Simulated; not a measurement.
# Cu4Sc4O8, PBE +U: a self-consistent calculation at fixed positions

Program: an electronic-structure code (development build), plane waves with its own PAW datasets. The cell matches entry 4000165 of the Crystallography Open Database, at 0.986 times its volume per atom.

## Input

Lengths are in Å, energies in eV and positions fractional. Keys for the starting density, mixing and convergence are left out.

```yaml
crystal:
  lattice:
    - [3.21577169, 0.0, 0.0]
    - [-1.60788585, 2.78493889, 0.0]
    - [0.0, 0.0, 22.72485298]
  atoms:
    - { symbol: Cu, position: [0.3333, 0.6667, 0.125] }
    - { symbol: Cu, position: [0.3333, 0.6667, 0.625] }
    - { symbol: Cu, position: [0.6666, 0.3333, 0.375] }
    - { symbol: Cu, position: [0.6666, 0.3333, 0.875] }
    - { symbol: Sc, position: [0.0, 0.0, 0.0] }
    - { symbol: Sc, position: [0.0, 0.0, 0.5] }
    - { symbol: Sc, position: [0.0, 0.0, 0.25] }
    - { symbol: Sc, position: [0.0, 0.0, 0.75] }
    - { symbol: O, position: [0.3333, 0.6667, 0.04488] }
    - { symbol: O, position: [0.3333, 0.6667, 0.54488] }
    - { symbol: O, position: [0.6666, 0.3333, 0.29488] }
    - { symbol: O, position: [0.6666, 0.3333, 0.79488] }
    - { symbol: O, position: [0.3333, 0.6667, 0.20512] }
    - { symbol: O, position: [0.3333, 0.6667, 0.70512] }
    - { symbol: O, position: [0.6667, 0.3334, 0.45512] }
    - { symbol: O, position: [0.6667, 0.3334, 0.95512] }
kpoints:
  mp_grid: { grid: [6, 6, 1], shift: [0.0, 0.0, 0.0] }
magnetization:
  spin_polarized: true
scf:
  occupations: { method: fermi_dirac }
hamiltonian:
  pseudopotentials: { kind: paw }
  xc: pbe
  hubbard:
    projectors: all-electron-ortho-atomic
    sites: [{ species: Cu, l: d, u_eff: 4.71 }]
basis:
  ecutwfc: 420
```

## Result

- Free energy: -39598.9371 eV per cell, -2474.9336 eV per atom (its zero depends on the PAW datasets)
- Energy extrapolated to zero smearing: -39598.9371 eV per cell
- Valence electrons: 168
- k-points at the start of the run: 20
- Spin: collinear, with every site's spin moment under 0.01 μB

Electrons near each atom are the smooth valence density's integral over a sphere (radii in Å: Cu 1.40, Sc 1.40, O 0.95). The spheres may overlap, only waves up to 11 Å⁻¹ are summed, and the values aren't ionic charges.

| Atom | Electrons |
|---|---|
| Cu 1 | 19.07 |
| Cu 2 | 19.07 |
| Cu 3 | 19.07 |
| Cu 4 | 19.07 |
| Sc 5 | 9.99 |
| Sc 6 | 9.99 |
| Sc 7 | 9.99 |
| Sc 8 | 9.99 |
| O 9 | 5.79 |
| O 10 | 5.79 |
| O 11 | 5.79 |
| O 12 | 5.79 |
| O 13 | 5.79 |
| O 14 | 5.79 |
| O 15 | 5.79 |
| O 16 | 5.79 |

Long-wave Fourier components of the smooth valence density, as its integral over the cell times exp(-iG·r), in electrons:

| h k l | d, Å | Re | Im |
|---|---|---|---|
| 0 0 4 | 5.681 | -14.4 | 0.00 |
| 0 0 8 | 2.841 | 59.3 | 0.00 |
| 1 -1 0 | 2.785 | -21.8 | -0.01 |
| 1 0 0 | 2.785 | -21.8 | -0.01 |
| 0 1 0 | 2.785 | -21.8 | 0.00 |
| 1 -1 2 | 2.705 | 63.5 | 0.02 |
| 1 -1 -2 | 2.705 | -63.5 | -0.02 |
| 1 0 2 | 2.705 | -63.5 | -0.02 |
| 1 0 -2 | 2.705 | 63.5 | 0.02 |
| 0 1 2 | 2.705 | 63.5 | 0.00 |
| 0 1 -2 | 2.705 | -63.5 | 0.00 |
| 1 -1 4 | 2.501 | 41.1 | 0.01 |
| 1 -1 -4 | 2.501 | 41.1 | 0.01 |
| 1 0 4 | 2.501 | 41.1 | 0.01 |

This state isn't known to be the ground state.
